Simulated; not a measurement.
# F10Zn2B2, LDA: a self-consistent calculation at fixed positions

Program: an electronic-structure code (development build), plane waves with its own PAW datasets. The cell is a known structure type with other elements put in, at an estimated volume. It was generated, and needn't be a real material.

## Input

Lengths are in Å, energies in eV and positions fractional. Keys for the starting density, mixing and convergence are left out.

```yaml
crystal:
  lattice:
    - [6.648017, 0.0, 0.0]
    - [0.0, 6.648017, 0.0]
    - [0.0, 0.0, 3.980772]
  atoms:
    - { symbol: F, position: [0.3136, 0.5914, 0.1984] }
    - { symbol: F, position: [0.9086, 0.3136, 0.1984] }
    - { symbol: F, position: [0.1864, 0.9086, 0.1984] }
    - { symbol: F, position: [0.5914, 0.1864, 0.1984] }
    - { symbol: F, position: [0.6864, 0.4086, 0.8016] }
    - { symbol: F, position: [0.0914, 0.6864, 0.8016] }
    - { symbol: F, position: [0.8136, 0.0914, 0.8016] }
    - { symbol: F, position: [0.4086, 0.8136, 0.8016] }
    - { symbol: F, position: [0.25, 0.25, 0.6934] }
    - { symbol: F, position: [0.75, 0.75, 0.3066] }
    - { symbol: Zn, position: [0.25, 0.25, 0.19236] }
    - { symbol: Zn, position: [0.75, 0.75, 0.80764] }
    - { symbol: B, position: [0.25, 0.75, 0.0] }
    - { symbol: B, position: [0.75, 0.25, 0.0] }
kpoints:
  mp_grid: { grid: [3, 3, 5], shift: [0.0, 0.0, 0.0] }
magnetization:
  spin_polarized: false
scf:
  occupations: { method: fermi_dirac }
  lower_state_search: "off"
hamiltonian:
  pseudopotentials: { kind: paw }
  xc: lda
basis:
  ecutwfc: 420
```

## Result

- Free energy: -14737.0619 eV per cell, -1052.6473 eV per atom (its zero depends on the PAW datasets)
- Energy extrapolated to zero smearing: -14737.0619 eV per cell
- Valence electrons: 100
- k-points at the start of the run: 9
- Spin: not polarised

Electrons near each atom are the smooth valence density's integral over a sphere (radii in Å: F 0.96, Zn 1.40, B 1.15). The spheres may overlap, only waves up to 11 Å⁻¹ are summed, and the values aren't ionic charges.

| Atom | Electrons |
|---|---|
| F 1 | 6.81 |
| F 2 | 6.81 |
| F 3 | 6.81 |
| F 4 | 6.81 |
| F 5 | 6.81 |
| F 6 | 6.81 |
| F 7 | 6.81 |
| F 8 | 6.81 |
| F 9 | 6.65 |
| F 10 | 6.65 |
| Zn 11 | 10.97 |
| Zn 12 | 10.97 |
| B 13 | 6.44 |
| B 14 | 6.44 |

Long-wave Fourier components of the smooth valence density, as its integral over the cell times exp(-iG·r), in electrons:

| h k l | d, Å | Re | Im |
|---|---|---|---|
| 1 1 0 | 4.701 | -3.39 | 0.00 |
| 1 -1 0 | 4.701 | 3.39 | 0.00 |
| 0 0 1 | 3.981 | 20.9 | 0.00 |
| 0 1 1 | 3.415 | -13.8 | 0.00 |
| 0 1 -1 | 3.415 | 13.8 | 0.00 |
| 1 0 1 | 3.415 | -13.8 | 0.00 |
| 1 0 -1 | 3.415 | 13.8 | 0.00 |
| 0 2 0 | 3.324 | -38.0 | 0.00 |
| 2 0 0 | 3.324 | -38.0 | 0.00 |
| 1 1 1 | 3.038 | 7.07 | 0.00 |
| 1 1 -1 | 3.038 | 7.07 | 0.00 |
| 1 -1 1 | 3.038 | -7.07 | 0.00 |
| 1 -1 -1 | 3.038 | -7.07 | 0.00 |
| 0 2 1 | 2.551 | -5.37 | 0.00 |

This state isn't known to be the ground state.
